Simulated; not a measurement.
# CSH, a composed functional: a self-consistent calculation at fixed positions

Program: an electronic-structure code (development build), plane waves with its own PAW datasets. The system is an isolated atom, molecule or cluster in a periodic box.

## Input

Lengths are in Å, energies in eV and positions fractional. Keys for the starting density, mixing and convergence are left out.

```yaml
crystal:
  lattice:
    - [9.699543, 0.0, 0.0]
    - [0.0, 10.542601, 0.0]
    - [0.0, 0.0, 11.944923]
  atoms:
    - { symbol: C, position: [0.491780141, 0.53235121, 0.534139304], spin: 1.0 }
    - { symbol: S, position: [0.498475071, 0.499237733, 0.405348525] }
    - { symbol: H, position: [0.508219859, 0.46764879, 0.594651475] }
kpoints:
  mp_grid: { grid: [1, 1, 1], shift: [0, 0, 0] }
magnetization:
  spin_polarized: true
scf:
  occupations: { method: fermi_dirac, width: 0.046 }
hamiltonian:
  pseudopotentials: { kind: paw }
  xc: { preset: r2scan0, exx: 0.389 }
basis:
  ecutwfc: 500
```

## Result

- Free energy: -1169.7042 eV per cell, -389.9014 eV per atom (its zero depends on the PAW datasets)
- Valence electrons: 11
- k-points at the start of the run: 1
- Spin: collinear
- Total spin moment of the cell: about 1.0 μB

Electrons near each atom are the smooth valence density's integral over a sphere (radii in Å: C 1.06, S 1.32, H 0.66). The spheres may overlap, only waves up to 11 Å⁻¹ are summed, and the values aren't ionic charges. The spin moments are the program's own, from other spheres that don't overlap.

| Atom | Electrons | Spin moment, μB |
|---|---|---|
| C 1 | 4.09 | 0.12 |
| S 2 | 5.63 | 0.07 |
| H 3 | 0.97 | 0.03 |

Long-wave Fourier components of the smooth valence density, as its integral over the cell times exp(-iG·r), in electrons:

| h k l | d, Å | Re | Im |
|---|---|---|---|
| 0 0 1 | 11.945 | -9.30 | -1.88 |
| 0 1 0 | 10.543 | -10.2 | 0.64 |
| 1 0 0 | 9.700 | -10.2 | -0.22 |
| 0 1 1 | 7.904 | 8.56 | 1.13 |
| 0 1 -1 | 7.904 | 8.73 | -2.34 |
| 1 0 1 | 7.530 | 8.66 | 1.89 |
| 1 0 -1 | 7.530 | 8.68 | -1.49 |
| 1 1 0 | 7.138 | 9.59 | -0.39 |
| 1 -1 0 | 7.138 | 9.45 | 0.80 |
| 1 1 1 | 6.127 | -8.03 | -1.17 |
| 1 1 -1 | 6.127 | -8.22 | 1.93 |
| 1 -1 1 | 6.127 | -8.08 | -2.31 |
| 1 -1 -1 | 6.127 | -7.94 | 0.81 |
| 0 0 2 | 5.973 | 5.35 | 2.32 |

This state isn't known to be the ground state.
